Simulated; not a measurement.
# Tl2Cr2N8, a composed functional: a self-consistent calculation at fixed positions

Program: an electronic-structure code (development build), plane waves with its own PAW datasets. The cell is a known structure type with other elements put in, at an estimated volume. It was generated, and needn't be a real material.

## Input

Lengths are in Å, energies in eV and positions fractional. Keys for the starting density, mixing and convergence are left out.

```yaml
crystal:
  lattice:
    - [3.094924, 4.638999, 0.0]
    - [3.094924, -4.638999, 0.0]
    - [0.0, 0.0, -6.915608]
  atoms:
    - { symbol: Tl, position: [0.0, 0.0, 0.0] }
    - { symbol: Tl, position: [0.0, 0.0, 0.5] }
    - { symbol: Cr, position: [0.35, 0.65, 0.75] }
    - { symbol: Cr, position: [0.65, 0.35, 0.25] }
    - { symbol: "N", position: [0.239, 0.761, 0.964] }
    - { symbol: "N", position: [0.761, 0.239, 0.464] }
    - { symbol: "N", position: [0.761, 0.239, 0.036] }
    - { symbol: "N", position: [0.239, 0.761, 0.536] }
    - { symbol: "N", position: [0.737, 0.799, 0.75] }
    - { symbol: "N", position: [0.263, 0.201, 0.25] }
    - { symbol: "N", position: [0.799, 0.737, 0.25] }
    - { symbol: "N", position: [0.201, 0.263, 0.75] }
kpoints:
  mp_grid: { grid: [4, 4, 3], shift: [0.0, 0.0, 0.0] }
magnetization:
  spin_polarized: false
scf:
  occupations: { method: fermi_dirac, width: 0.0341 }
  lower_state_search: "off"
hamiltonian:
  pseudopotentials: { kind: paw }
  xc: { exchange: slater, correlation: pbe }
basis:
  ecutwfc: 420
```

## Result

- Free energy: -31616.2832 eV per cell, -2634.6903 eV per atom (its zero depends on the PAW datasets)
- Energy extrapolated to zero smearing: -31616.2616 eV per cell
- Valence electrons: 94
- k-points at the start of the run: 14
- Spin: not polarised

Electrons near each atom are the smooth valence density's integral over a sphere (radii in Å: Tl 1.40, Cr 1.40, N 1.02). The spheres may overlap, only waves up to 11 Å⁻¹ are summed, and the values aren't ionic charges.

| Atom | Electrons |
|---|---|
| Tl 1 | 11.47 |
| Tl 2 | 11.47 |
| Cr 3 | 14.30 |
| Cr 4 | 14.30 |
| N 5 | 4.50 |
| N 6 | 4.50 |
| N 7 | 4.50 |
| N 8 | 4.50 |
| N 9 | 4.48 |
| N 10 | 4.48 |
| N 11 | 4.48 |
| N 12 | 4.48 |

Long-wave Fourier components of the smooth valence density, as its integral over the cell times exp(-iG·r), in electrons:

| h k l | d, Å | Re | Im |
|---|---|---|---|
| 0 1 0 | 5.149 | 9.36 | 0.00 |
| 1 0 0 | 5.149 | 9.36 | 0.00 |
| 1 -1 0 | 4.639 | 10.7 | 0.00 |
| 0 1 1 | 4.130 | -20.9 | 0.00 |
| 0 1 -1 | 4.130 | 20.9 | 0.00 |
| 1 0 1 | 4.130 | 20.9 | 0.00 |
| 1 0 -1 | 4.130 | -20.9 | 0.00 |
| 1 -1 1 | 3.853 | -25.4 | 0.00 |
| 1 -1 -1 | 3.853 | 25.4 | 0.00 |
| 0 0 2 | 3.458 | -6.22 | 0.00 |
| 1 1 0 | 3.095 | 33.2 | 0.00 |
| 0 1 2 | 2.871 | 22.9 | 0.00 |
| 0 1 -2 | 2.871 | 22.9 | 0.00 |
| 1 0 2 | 2.871 | 22.9 | 0.00 |

This state isn't known to be the ground state.
